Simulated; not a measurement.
# Cs3Sc, r2SCAN: a self-consistent calculation at fixed positions

Program: an electronic-structure code (development build), plane waves with its own PAW datasets. The cell is a known structure type with other elements put in, at an estimated volume. It was generated, and needn't be a real material.

## Input

Lengths are in Å, energies in eV and positions fractional. Keys for the starting density, mixing and convergence are left out.

```yaml
crystal:
  lattice:
    - [5.381552, 0.0, 0.0]
    - [0.0, 5.381552, 0.0]
    - [0.0, 0.0, 5.381552]
  atoms:
    - { symbol: Cs, position: [0.0, 0.5, 0.5] }
    - { symbol: Cs, position: [0.5, 0.0, 0.5] }
    - { symbol: Cs, position: [0.5, 0.5, 0.0] }
    - { symbol: Sc, position: [0.0, 0.0, 0.0] }
kpoints:
  mp_grid: { grid: [4, 4, 4], shift: [0.5, 0.5, 0.5] }
magnetization:
  spin_polarized: false
scf:
  occupations: { method: fermi_dirac }
  lower_state_search: "off"
hamiltonian:
  pseudopotentials: { kind: paw }
  xc: r2scan
basis:
  ecutwfc: 500
```

## Result

- Free energy: -19193.7350 eV per cell, -4798.4337 eV per atom (its zero depends on the PAW datasets)
- Energy extrapolated to zero smearing: -19193.5706 eV per cell
- Valence electrons: 38
- k-points at the start of the run: 4
- Spin: not polarised

Electrons near each atom are the smooth valence density's integral over a sphere (radii in Å: Cs 1.40, Sc 1.40). The spheres may overlap, only waves up to 11 Å⁻¹ are summed, and the values aren't ionic charges.

| Atom | Electrons |
|---|---|
| Cs 1 | 6.73 |
| Cs 2 | 6.73 |
| Cs 3 | 6.73 |
| Sc 4 | 9.37 |

Long-wave Fourier components of the smooth valence density, as its integral over the cell times exp(-iG·r), in electrons:

| h k l | d, Å | Re | Im |
|---|---|---|---|
| 0 0 1 | 5.382 | 2.96 | 0.00 |
| 0 1 0 | 5.382 | 2.96 | 0.00 |
| 1 0 0 | 5.382 | 2.96 | 0.00 |
| 0 1 1 | 3.805 | 3.01 | 0.00 |
| 0 1 -1 | 3.805 | 3.01 | 0.00 |
| 1 0 1 | 3.805 | 3.01 | 0.00 |
| 1 0 -1 | 3.805 | 3.01 | 0.00 |
| 1 1 0 | 3.805 | 3.01 | 0.00 |
| 1 -1 0 | 3.805 | 3.01 | 0.00 |
| 1 1 1 | 3.107 | 15.8 | 0.00 |
| 1 1 -1 | 3.107 | 15.8 | 0.00 |
| 1 -1 1 | 3.107 | 15.8 | 0.00 |
| 1 -1 -1 | 3.107 | 15.8 | 0.00 |
| 0 0 2 | 2.691 | 12.6 | 0.00 |

This state isn't known to be the ground state.
